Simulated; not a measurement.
# Cr4Sb2O8, a composed functional: a self-consistent calculation at fixed positions

Program: an electronic-structure code (development build), plane waves with its own PAW datasets. The cell is a known structure type with other elements put in, at an estimated volume. It was generated, and needn't be a real material.

## Input

Lengths are in Å, energies in eV and positions fractional. Keys for the starting density, mixing and convergence are left out.

```yaml
crystal:
  lattice:
    - [-3.059623, 0.0, 5.144365]
    - [3.059623, 0.0, 5.144365]
    - [3.059623, 5.992528, 0.0]
  atoms:
    - { symbol: Cr, position: [0.48148, 0.48148, 0.25] }
    - { symbol: Cr, position: [0.76852, 0.76852, 0.25] }
    - { symbol: Cr, position: [0.51852, 0.51852, 0.75] }
    - { symbol: Cr, position: [0.23148, 0.23148, 0.75] }
    - { symbol: Sb, position: [0.125, 0.125, 0.25] }
    - { symbol: Sb, position: [0.875, 0.875, 0.75] }
    - { symbol: O, position: [0.3222, 0.1386, 0.0968] }
    - { symbol: O, position: [0.1386, 0.3222, 0.4032] }
    - { symbol: O, position: [0.2646, 0.7746, 0.4032] }
    - { symbol: O, position: [0.7746, 0.2646, 0.0968] }
    - { symbol: O, position: [0.6778, 0.8614, 0.9032] }
    - { symbol: O, position: [0.8614, 0.6778, 0.5968] }
    - { symbol: O, position: [0.7354, 0.2254, 0.5968] }
    - { symbol: O, position: [0.2254, 0.7354, 0.9032] }
kpoints:
  mp_grid: { grid: [4, 4, 3], shift: [0.5, 0.5, 0.5] }
magnetization:
  spin_polarized: false
scf:
  occupations: { method: methfessel_paxton, width: 0.0101 }
  lower_state_search: "off"
hamiltonian:
  pseudopotentials: { kind: paw }
  xc: { exchange: r2scan, correlation: pbe }
basis:
  ecutwfc: 500
```

## Result

- Free energy: -31057.6235 eV per cell, -2218.4017 eV per atom (its zero depends on the PAW datasets)
- Energy extrapolated to zero smearing: -31057.6234 eV per cell
- Valence electrons: 134
- k-points at the start of the run: 16
- Spin: not polarised

Electrons near each atom are the smooth valence density's integral over a sphere (radii in Å: Cr 1.40, Sb 1.40, O 0.95). The spheres may overlap, only waves up to 11 Å⁻¹ are summed, and the values aren't ionic charges.

| Atom | Electrons |
|---|---|
| Cr 1 | 12.96 |
| Cr 2 | 12.96 |
| Cr 3 | 12.96 |
| Cr 4 | 12.96 |
| Sb 5 | 15.31 |
| Sb 6 | 15.31 |
| O 7 | 5.88 |
| O 8 | 5.88 |
| O 9 | 5.88 |
| O 10 | 5.88 |
| O 11 | 5.88 |
| O 12 | 5.88 |
| O 13 | 5.88 |
| O 14 | 5.88 |

Long-wave Fourier components of the smooth valence density, as its integral over the cell times exp(-iG·r), in electrons:

| h k l | d, Å | Re | Im |
|---|---|---|---|
| 0 1 0 | 4.816 | -1.29 | 0.00 |
| 1 0 0 | 4.816 | -1.29 | 0.00 |
| 1 0 -1 | 4.816 | -1.29 | 0.00 |
| 0 1 1 | 4.816 | 1.29 | 0.00 |
| 1 1 -1 | 3.903 | 16.8 | 0.00 |
| 1 1 1 | 3.903 | -16.8 | 0.00 |
| 0 1 -1 | 3.181 | 11.0 | 0.00 |
| 1 0 1 | 3.181 | -11.0 | 0.00 |
| 1 0 -2 | 3.181 | -11.0 | 0.00 |
| 0 1 2 | 3.181 | -11.0 | 0.00 |
| 0 0 2 | 2.996 | -42.7 | 0.00 |
| 1 2 0 | 2.903 | -40.1 | 0.00 |
| 2 1 0 | 2.903 | -40.1 | 0.00 |
| 2 1 -1 | 2.903 | 40.1 | 0.00 |

This state isn't known to be the ground state.
